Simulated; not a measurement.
# Ir2Ga2Si2, r2SCAN: a self-consistent calculation at fixed positions

Program: an electronic-structure code (development build), plane waves with its own PAW datasets. The cell is a known structure type with other elements put in, at an estimated volume. It was generated, and needn't be a real material.

## Input

Lengths are in Å, energies in eV and positions fractional. Keys for the starting density, mixing and convergence are left out.

```yaml
crystal:
  lattice:
    - [3.230369, 0.0, 0.0]
    - [0.0, 3.230369, 0.0]
    - [0.0, 0.0, 8.145199]
  atoms:
    - { symbol: Ir, position: [0.75, 0.75, 0.73063] }
    - { symbol: Ir, position: [0.25, 0.25, 0.26937] }
    - { symbol: Ga, position: [0.25, 0.25, 0.9146] }
    - { symbol: Ga, position: [0.75, 0.75, 0.0854] }
    - { symbol: Si, position: [0.75, 0.75, 0.4152] }
    - { symbol: Si, position: [0.25, 0.25, 0.5848] }
kpoints:
  mp_grid: { grid: [6, 6, 3], shift: [0.5, 0.5, 0.0] }
magnetization:
  spin_polarized: false
scf:
  occupations: { method: cold, width: 0.0157 }
  lower_state_search: "off"
hamiltonian:
  pseudopotentials: { kind: paw }
  xc: r2scan
basis:
  ecutwfc: 500
```

## Result

- Free energy: -32757.1720 eV per cell, -5459.5287 eV per atom (its zero depends on the PAW datasets)
- Energy extrapolated to zero smearing: -32757.1717 eV per cell
- Valence electrons: 68
- k-points at the start of the run: 12
- Spin: not polarised

Electrons near each atom are the smooth valence density's integral over a sphere (radii in Å: Ir 1.40, Ga 1.40, Si 1.40). The spheres may overlap, only waves up to 11 Å⁻¹ are summed, and the values aren't ionic charges.

| Atom | Electrons |
|---|---|
| Ir 1 | 16.21 |
| Ir 2 | 16.21 |
| Ga 3 | 12.29 |
| Ga 4 | 12.29 |
| Si 5 | 3.69 |
| Si 6 | 3.69 |

Long-wave Fourier components of the smooth valence density, as its integral over the cell times exp(-iG·r), in electrons:

| h k l | d, Å | Re | Im |
|---|---|---|---|
| 0 0 1 | 8.145 | 11.4 | 0.00 |
| 0 0 2 | 4.073 | -12.6 | 0.00 |
| 0 1 1 | 3.003 | -9.55 | 0.00 |
| 0 1 -1 | 3.003 | 9.55 | 0.00 |
| 1 0 1 | 3.003 | -9.55 | 0.00 |
| 1 0 -1 | 3.003 | 9.55 | 0.00 |
| 0 0 3 | 2.715 | 5.99 | 0.00 |
| 0 1 2 | 2.531 | 17.5 | 0.00 |
| 0 1 -2 | 2.531 | -17.5 | 0.00 |
| 1 0 2 | 2.531 | 17.5 | 0.00 |
| 1 0 -2 | 2.531 | -17.5 | 0.00 |
| 1 1 0 | 2.284 | -30.0 | 0.00 |
| 1 -1 0 | 2.284 | 30.0 | 0.00 |
| 1 1 1 | 2.199 | -10.8 | 0.00 |

This state isn't known to be the ground state.
